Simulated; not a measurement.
# YAlF4, r2SCAN: a self-consistent calculation at fixed positions

Program: an electronic-structure code (development build), plane waves with its own PAW datasets. The cell is a known structure type with other elements put in, then strained and with its atoms displaced. It was generated, and needn't be a real material.

## Input

Lengths are in Å, energies in eV and positions fractional. Keys for the starting density, mixing and convergence are left out.

```yaml
crystal:
  lattice:
    - [3.620297, -0.003367, -0.027091]
    - [-0.003367, 3.556219, 0.004949]
    - [-0.047669, 0.008708, 6.239806]
  atoms:
    - { symbol: "Y", position: [0.488276, 0.506109, 0.501939] }
    - { symbol: Al, position: [0.967285, 0.977481, 0.997754] }
    - { symbol: F, position: [0.526611, 0.979983, 0.001771] }
    - { symbol: F, position: [0.002717, 0.495087, 0.0042] }
    - { symbol: F, position: [0.009424, 0.999389, 0.272818] }
    - { symbol: F, position: [0.006999, 0.00621, 0.723586] }
kpoints:
  mp_grid: { grid: [5, 5, 3], shift: [0.0, 0.5, 0.0] }
magnetization:
  spin_polarized: false
scf:
  occupations: { method: fermi_dirac }
  lower_state_search: "off"
hamiltonian:
  pseudopotentials: { kind: paw }
  xc: r2scan
basis:
  ecutwfc: 500
```

## Result

- Free energy: -7645.2985 eV per cell, -1274.2164 eV per atom (its zero depends on the PAW datasets)
- Energy extrapolated to zero smearing: -7645.2586 eV per cell
- Valence electrons: 42
- k-points at the start of the run: 38
- Spin: not polarised

Electrons near each atom are the smooth valence density's integral over a sphere (radii in Å: Y 1.40, Al 1.40, F 0.96). The spheres may overlap, only waves up to 11 Å⁻¹ are summed, and the values aren't ionic charges.

| Atom | Electrons |
|---|---|
| Y 1 | 8.82 |
| Al 2 | 5.96 |
| F 3 | 6.89 |
| F 4 | 6.88 |
| F 5 | 6.81 |
| F 6 | 6.80 |

Long-wave Fourier components of the smooth valence density, as its integral over the cell times exp(-iG·r), in electrons:

| h k l | d, Å | Re | Im |
|---|---|---|---|
| 0 0 1 | 6.239 | 4.17 | -0.15 |
| 1 0 0 | 3.620 | 6.56 | 0.02 |
| 0 1 0 | 3.556 | 6.38 | 0.71 |
| 1 0 -1 | 3.152 | 4.40 | 1.66 |
| 0 0 2 | 3.120 | 6.85 | -0.79 |
| 1 0 1 | 3.111 | 4.17 | 1.30 |
| 0 1 1 | 3.093 | 4.39 | 0.42 |
| 0 1 -1 | 3.086 | 3.90 | 0.44 |
| 1 -1 0 | 2.539 | 4.33 | 1.85 |
| 1 1 0 | 2.534 | 4.09 | -0.27 |
| 1 0 -2 | 2.381 | -13.0 | 1.22 |
| 1 -1 -1 | 2.362 | -14.0 | 1.06 |
| 1 1 -1 | 2.355 | -14.5 | 0.00 |
| 0 1 2 | 2.348 | -12.9 | 0.82 |

This state isn't known to be the ground state.
